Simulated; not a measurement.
# Mo2C3Er2, a composed functional: a self-consistent calculation at fixed positions

Program: an electronic-structure code (development build), plane waves with its own PAW datasets. The cell is strained, with displaced atoms. It was generated, and needn't be a real material.

## Input

Lengths are in Å, energies in eV and positions fractional. Keys for the starting density, mixing and convergence are left out.

```yaml
crystal:
  lattice:
    - [-0.018235, 3.285987, 0.003423]
    - [5.787866, -1.674844, -0.005515]
    - [2.049081, -0.016709, -5.21917]
  atoms:
    - { symbol: Mo, position: [0.158854, 0.303698, 0.674613] }
    - { symbol: Mo, position: [0.847194, 0.695705, 0.327] }
    - { symbol: C, position: [0.988487, 0.988835, 0.012058] }
    - { symbol: Er, position: [0.381068, 0.772116, 0.828121] }
    - { symbol: Er, position: [0.613508, 0.219205, 0.170182] }
    - { symbol: C, position: [0.752215, 0.500063, 0.746863] }
    - { symbol: C, position: [0.238019, 0.496921, 0.262633] }
kpoints:
  mp_grid: { grid: [6, 4, 4], shift: [0.5, 0.0, 0.5] }
magnetization:
  spin_polarized: false
scf:
  occupations: { method: fermi_dirac, width: 0.0103 }
  lower_state_search: standard
hamiltonian:
  pseudopotentials: { kind: paw }
  xc: { exchange: r2scan, correlation: pbe }
basis:
  ecutwfc: 500
```

## Result

- Free energy: -34880.4685 eV per cell, -4982.9241 eV per atom (its zero depends on the PAW datasets)
- Energy extrapolated to zero smearing: -34880.4566 eV per cell
- Valence electrons: 84
- k-points at the start of the run: 48
- Spin: not polarised

Electrons near each atom are the smooth valence density's integral over a sphere (radii in Å: Mo 1.40, C 1.06, Er 1.40). The spheres may overlap, only waves up to 11 Å⁻¹ are summed, and the values aren't ionic charges.

| Atom | Electrons |
|---|---|
| Mo 1 | 12.97 |
| Mo 2 | 13.10 |
| C 3 | 4.00 |
| Er 4 | 20.18 |
| Er 5 | 20.18 |
| C 6 | 3.98 |
| C 7 | 3.97 |

Long-wave Fourier components of the smooth valence density, as its integral over the cell times exp(-iG·r), in electrons:

| h k l | d, Å | Re | Im |
|---|---|---|---|
| 0 1 0 | 5.378 | -4.82 | 0.33 |
| 0 0 1 | 5.218 | 10.6 | -0.09 |
| 0 1 1 | 4.702 | -3.75 | -1.02 |
| 0 1 -1 | 3.204 | 20.2 | 0.96 |
| 1 -1 0 | 3.151 | -11.3 | 0.03 |
| 1 0 0 | 3.134 | -10.4 | -0.36 |
| 0 2 1 | 2.853 | -21.4 | -1.07 |
| 1 -1 -1 | 2.838 | 8.96 | -0.22 |
| 1 0 1 | 2.820 | 11.0 | -0.04 |
| 0 1 2 | 2.781 | -26.6 | -1.31 |
| 0 2 0 | 2.689 | -29.5 | -1.04 |
| 0 0 2 | 2.609 | -23.8 | -0.17 |
| 1 -1 1 | 2.576 | -30.7 | 0.25 |
| 1 0 -1 | 2.571 | -31.3 | 0.45 |

This state isn't known to be the ground state.
